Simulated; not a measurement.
# Th2O8Si2, PBE: a self-consistent calculation at fixed positions

Program: an electronic-structure code (development build), plane waves with its own PAW datasets. The cell matches entry 1532284 of the Crystallography Open Database, at 1.028 times its volume per atom.

## Input

Lengths are in Å, energies in eV and positions fractional. Keys for the starting density, mixing and convergence are left out.

```yaml
crystal:
  lattice:
    - [-3.532654, 3.532654, 3.189482]
    - [3.532654, -3.532654, 3.189482]
    - [3.532654, 3.532654, -3.189482]
  atoms:
    - { symbol: Th, position: [0.0, 0.0, 0.0] }
    - { symbol: Th, position: [0.75, 0.25, 0.5] }
    - { symbol: O, position: [0.513, 0.347, 0.166] }
    - { symbol: O, position: [0.097, 0.431, 0.334] }
    - { symbol: O, position: [0.181, 0.347, 0.834] }
    - { symbol: O, position: [0.097, 0.763, 0.666] }
    - { symbol: O, position: [0.237, 0.903, 0.334] }
    - { symbol: O, position: [0.653, 0.487, 0.834] }
    - { symbol: O, position: [0.569, 0.903, 0.666] }
    - { symbol: O, position: [0.653, 0.819, 0.166] }
    - { symbol: Si, position: [0.5, 0.5, 0.0] }
    - { symbol: Si, position: [0.25, 0.75, 0.5] }
kpoints:
  mp_grid: { grid: [4, 4, 4], shift: [0.0, 0.0, 0.0] }
magnetization:
  spin_polarized: false
scf:
  occupations: { method: fermi_dirac }
  lower_state_search: "off"
hamiltonian:
  pseudopotentials: { kind: paw }
  xc: pbe
basis:
  ecutwfc: 420
```

## Result

- Free energy: -32295.8060 eV per cell, -2691.3172 eV per atom (its zero depends on the PAW datasets)
- Energy extrapolated to zero smearing: -32295.8060 eV per cell
- Valence electrons: 80
- k-points at the start of the run: 13
- Spin: not polarised

Electrons near each atom are the smooth valence density's integral over a sphere (radii in Å: Th 1.40, O 0.95, Si 1.40). The spheres may overlap, only waves up to 11 Å⁻¹ are summed, and the values aren't ionic charges.

| Atom | Electrons |
|---|---|
| Th 1 | 8.47 |
| Th 2 | 8.47 |
| O 3 | 5.93 |
| O 4 | 5.93 |
| O 5 | 5.93 |
| O 6 | 5.93 |
| O 7 | 5.93 |
| O 8 | 5.93 |
| O 9 | 5.93 |
| O 10 | 5.93 |
| Si 11 | 9.36 |
| Si 12 | 9.36 |

Long-wave Fourier components of the smooth valence density, as its integral over the cell times exp(-iG·r), in electrons:

| h k l | d, Å | Re | Im |
|---|---|---|---|
| 0 1 0 | 4.735 | -0.02 | 0.02 |
| 0 1 -1 | 4.735 | -0.02 | -0.02 |
| 1 0 0 | 4.735 | -0.02 | -0.02 |
| 1 0 -1 | 4.735 | -0.02 | 0.02 |
| 1 -1 1 | 3.533 | 23.0 | 0.00 |
| 1 -1 -1 | 3.533 | 23.0 | 0.00 |
| 0 1 1 | 2.831 | -4.58 | -4.58 |
| 0 1 -2 | 2.831 | -4.58 | 4.58 |
| 1 0 1 | 2.831 | -4.58 | 4.58 |
| 1 0 -2 | 2.831 | -4.58 | -4.58 |
| 1 -2 0 | 2.831 | -4.58 | 4.58 |
| 1 -2 1 | 2.831 | -4.58 | -4.58 |
| 2 -1 0 | 2.831 | -4.58 | 4.58 |
| 2 -1 -1 | 2.831 | -4.58 | -4.58 |

This state isn't known to be the ground state.
